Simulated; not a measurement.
# Ta2Te6Fe2, r2SCAN: a self-consistent calculation at fixed positions

Program: an electronic-structure code (development build), plane waves with its own PAW datasets. The cell is a crystal's, with a point defect. It was generated, and needn't be a real material.

## Input

Lengths are in Å, energies in eV and positions fractional. Keys for the starting density, mixing and convergence are left out.

```yaml
crystal:
  lattice:
    - [7.733654, 0.090691, 0.008509]
    - [0.044384, 3.537347, -0.088711]
    - [-3.404345, -0.270426, 9.895843]
  atoms:
    - { symbol: Ta, position: [0.338686, 0.353223, 0.302259] }
    - { symbol: Ta, position: [0.670118, 0.892282, 0.709632] }
    - { symbol: Te, position: [0.958812, 0.301987, 0.188665] }
    - { symbol: Te, position: [0.076467, 0.85995, 0.821034] }
    - { symbol: Te, position: [0.461342, 0.78955, 0.168561] }
    - { symbol: Te, position: [0.500156, 0.383262, 0.826974] }
    - { symbol: Te, position: [0.713627, 0.287147, 0.484456] }
    - { symbol: Fe, position: [0.264502, 0.837755, 0.51415] }
    - { symbol: Fe, position: [0.098366, 0.846149, 0.096425] }
    - { symbol: Te, position: [0.870019, 0.36543, 0.934662] }
kpoints:
  mp_grid: { grid: [3, 5, 2], shift: [0.5, 0.0, 0.0] }
magnetization:
  spin_polarized: false
scf:
  occupations: { method: fermi_dirac }
  lower_state_search: "off"
hamiltonian:
  pseudopotentials: { kind: paw }
  xc: r2scan
basis:
  ecutwfc: 500
```

## Result

- Free energy: -70820.7931 eV per cell, -7082.0793 eV per atom (its zero depends on the PAW datasets)
- Energy extrapolated to zero smearing: -70820.6046 eV per cell
- Valence electrons: 154
- k-points at the start of the run: 16
- Spin: not polarised

Electrons near each atom are the smooth valence density's integral over a sphere (radii in Å: Ta 1.40, Te 1.40, Fe 1.40). The spheres may overlap, only waves up to 11 Å⁻¹ are summed, and the values aren't ionic charges.

| Atom | Electrons |
|---|---|
| Ta 1 | 11.11 |
| Ta 2 | 11.08 |
| Te 3 | 14.43 |
| Te 4 | 14.11 |
| Te 5 | 14.33 |
| Te 6 | 14.26 |
| Te 7 | 14.07 |
| Fe 8 | 14.96 |
| Fe 9 | 16.11 |
| Te 10 | 14.43 |

Long-wave Fourier components of the smooth valence density, as the integral over the cell of the density times exp(-iG·r), in electrons:

| h k l | d, Å | Re | Im |
|---|---|---|---|
| 0 0 1 | 9.891 | 15.7 | -2.82 |
| 1 0 0 | 7.316 | 4.18 | -5.31 |
| 1 0 -1 | 7.078 | 42.7 | 5.12 |
| 1 0 1 | 5.140 | 5.40 | -3.36 |
| 0 0 2 | 4.945 | -7.65 | -1.84 |
| 1 0 -2 | 4.898 | 17.4 | 9.30 |
| 2 0 -1 | 3.861 | 24.5 | 8.34 |
| 2 0 0 | 3.658 | 9.87 | -1.58 |
| 1 0 2 | 3.593 | 3.97 | -2.29 |
| 2 0 -2 | 3.539 | -25.5 | 5.36 |
| 0 1 0 | 3.534 | 3.48 | 2.47 |
| 1 0 -3 | 3.454 | 1.45 | 9.70 |
| 0 1 -1 | 3.380 | -0.68 | -0.77 |
| 0 0 3 | 3.297 | -49.4 | -2.45 |

This state isn't known to be the ground state. Spin polarisation was switched off, and a magnetic state may lie much lower.
